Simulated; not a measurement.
# Mn8As4, a composed functional: a self-consistent calculation at fixed positions

Program: an electronic-structure code (development build), plane waves with its own PAW datasets. The cell is a slab in vacuum. It was generated, and needn't be a real material.

## Input

Lengths are in Å, energies in eV and positions fractional. Keys for the starting density, mixing and convergence are left out.

```yaml
crystal:
  lattice:
    - [6.144507, 0.0, 0.0]
    - [-0.086688, 3.78426, 0.0]
    - [0.0, 0.0, 16.935031]
  atoms:
    - { symbol: Mn, position: [0.016187, 0.006492, 0.182489] }
    - { symbol: Mn, position: [0.012883, 0.036021, 0.400498] }
    - { symbol: Mn, position: [0.028088, 0.526881, 0.052195] }
    - { symbol: Mn, position: [0.996643, 0.548764, 0.283871] }
    - { symbol: Mn, position: [0.641559, 0.494767, 0.161063] }
    - { symbol: Mn, position: [0.659802, 0.506869, 0.395838] }
    - { symbol: Mn, position: [0.287409, 0.025012, 0.064434] }
    - { symbol: Mn, position: [0.337687, 0.005001, 0.296444] }
    - { symbol: As, position: [0.236767, 0.434443, 0.178247] }
    - { symbol: As, position: [0.318202, 0.519369, 0.413059] }
    - { symbol: As, position: [0.723834, 0.069413, 0.052306] }
    - { symbol: As, position: [0.761841, 0.00198, 0.282161] }
kpoints:
  mp_grid: { grid: [3, 5, 1], shift: [0.0, 0.5, 0.0] }
magnetization:
  spin_polarized: false
scf:
  occupations: { method: fermi_dirac, width: 0.0196 }
  lower_state_search: "off"
hamiltonian:
  pseudopotentials: { kind: paw }
  xc: { exchange: { pbe: 0.11, rpbe: 0.89 }, correlation: pbe }
basis:
  ecutwfc: 420
```

## Result

- Free energy: -50658.3376 eV per cell, -4221.5281 eV per atom (its zero depends on the PAW datasets)
- Energy extrapolated to zero smearing: -50658.3163 eV per cell
- Valence electrons: 180
- k-points at the start of the run: 8
- Spin: not polarised

Electrons near each atom are the smooth valence density's integral over a sphere (radii in Å: Mn 1.40, As 1.40). The spheres may overlap, only waves up to 11 Å⁻¹ are summed, and the values aren't ionic charges.

| Atom | Electrons |
|---|---|
| Mn 1 | 15.12 |
| Mn 2 | 14.26 |
| Mn 3 | 14.37 |
| Mn 4 | 14.89 |
| Mn 5 | 14.19 |
| Mn 6 | 14.42 |
| Mn 7 | 14.30 |
| Mn 8 | 14.26 |
| As 9 | 14.68 |
| As 10 | 14.23 |
| As 11 | 13.97 |
| As 12 | 14.44 |

Long-wave Fourier components of the smooth valence density, as its integral over the cell times exp(-iG·r), in electrons:

| h k l | d, Å | Re | Im |
|---|---|---|---|
| 0 0 1 | 16.935 | 15.3 | -123 |
| 0 0 2 | 8.467 | -15.3 | -3.09 |
| 1 0 0 | 6.143 | 22.2 | -6.33 |
| 1 0 1 | 5.775 | 3.95 | -16.2 |
| 1 0 -1 | 5.775 | 11.4 | 16.5 |
| 0 0 3 | 5.645 | 16.2 | -37.3 |
| 1 0 2 | 4.972 | -9.60 | -6.45 |
| 1 0 -2 | 4.972 | -3.56 | 2.97 |
| 0 0 4 | 4.234 | -12.8 | -8.28 |
| 1 0 3 | 4.157 | -1.41 | 11.2 |
| 1 0 -3 | 4.157 | 8.11 | 1.67 |
| 0 1 0 | 3.784 | 0.22 | -7.88 |
| 0 1 1 | 3.693 | 5.83 | -7.46 |
| 0 1 -1 | 3.693 | 13.9 | -6.19 |

This state isn't known to be the ground state.
